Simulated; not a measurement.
# YSi2Pt2, PBE: a self-consistent calculation at fixed positions

Program: an electronic-structure code (development build), plane waves with its own PAW datasets. The cell matches entry 1538208 of the Crystallography Open Database, at 1.008 times its volume per atom.

## Input

Lengths are in Å, energies in eV and positions fractional. Keys for the starting density, mixing and convergence are left out.

```yaml
crystal:
  lattice:
    - [0.0, 4.170753, 0.0]
    - [4.170753, 0.0, 0.0]
    - [2.085376, 2.085376, -4.918713]
  atoms:
    - { symbol: "Y", position: [0.0, 0.0, 0.0] }
    - { symbol: Si, position: [0.375, 0.375, 0.25] }
    - { symbol: Si, position: [0.625, 0.625, 0.75] }
    - { symbol: Pt, position: [0.75, 0.25, 0.5] }
    - { symbol: Pt, position: [0.25, 0.75, 0.5] }
kpoints:
  mp_grid: { grid: [5, 5, 4], shift: [0.0, 0.0, 0.0] }
magnetization:
  spin_polarized: false
scf:
  occupations: { method: fermi_dirac }
  lower_state_search: "off"
hamiltonian:
  pseudopotentials: { kind: paw }
  xc: pbe
basis:
  ecutwfc: 420
```

## Result

- Free energy: -30171.3995 eV per cell, -6034.2799 eV per atom (its zero depends on the PAW datasets)
- Energy extrapolated to zero smearing: -30171.3587 eV per cell
- Valence electrons: 55
- k-points at the start of the run: 33
- Spin: not polarised

Electrons near each atom are the smooth valence density's integral over a sphere (radii in Å: Y 1.40, Si 1.40, Pt 1.40). The spheres may overlap, only waves up to 11 Å⁻¹ are summed, and the values aren't ionic charges.

| Atom | Electrons |
|---|---|
| Y 1 | 8.83 |
| Si 2 | 3.88 |
| Si 3 | 3.88 |
| Pt 4 | 17.30 |
| Pt 5 | 17.30 |

Long-wave Fourier components of the smooth valence density, as its integral over the cell times exp(-iG·r), in electrons:

| h k l | d, Å | Re | Im |
|---|---|---|---|
| 0 0 1 | 4.919 | -21.5 | 0.00 |
| 0 1 0 | 3.840 | 4.06 | 0.00 |
| 0 1 1 | 3.840 | 4.06 | 0.00 |
| 1 0 0 | 3.840 | 4.06 | 0.00 |
| 1 0 1 | 3.840 | 4.06 | 0.00 |
| 1 1 1 | 2.949 | -14.3 | 0.00 |
| 1 -1 0 | 2.949 | -14.3 | 0.00 |
| 0 1 2 | 2.578 | 5.14 | 0.00 |
| 1 0 2 | 2.578 | 5.14 | 0.00 |
| 0 1 -1 | 2.578 | 5.14 | 0.00 |
| 1 0 -1 | 2.578 | 5.14 | 0.00 |
| 1 1 2 | 2.529 | 22.2 | 0.00 |
| 1 -1 1 | 2.529 | 22.2 | 0.00 |
| 1 -1 -1 | 2.529 | 22.2 | 0.00 |

This state isn't known to be the ground state.
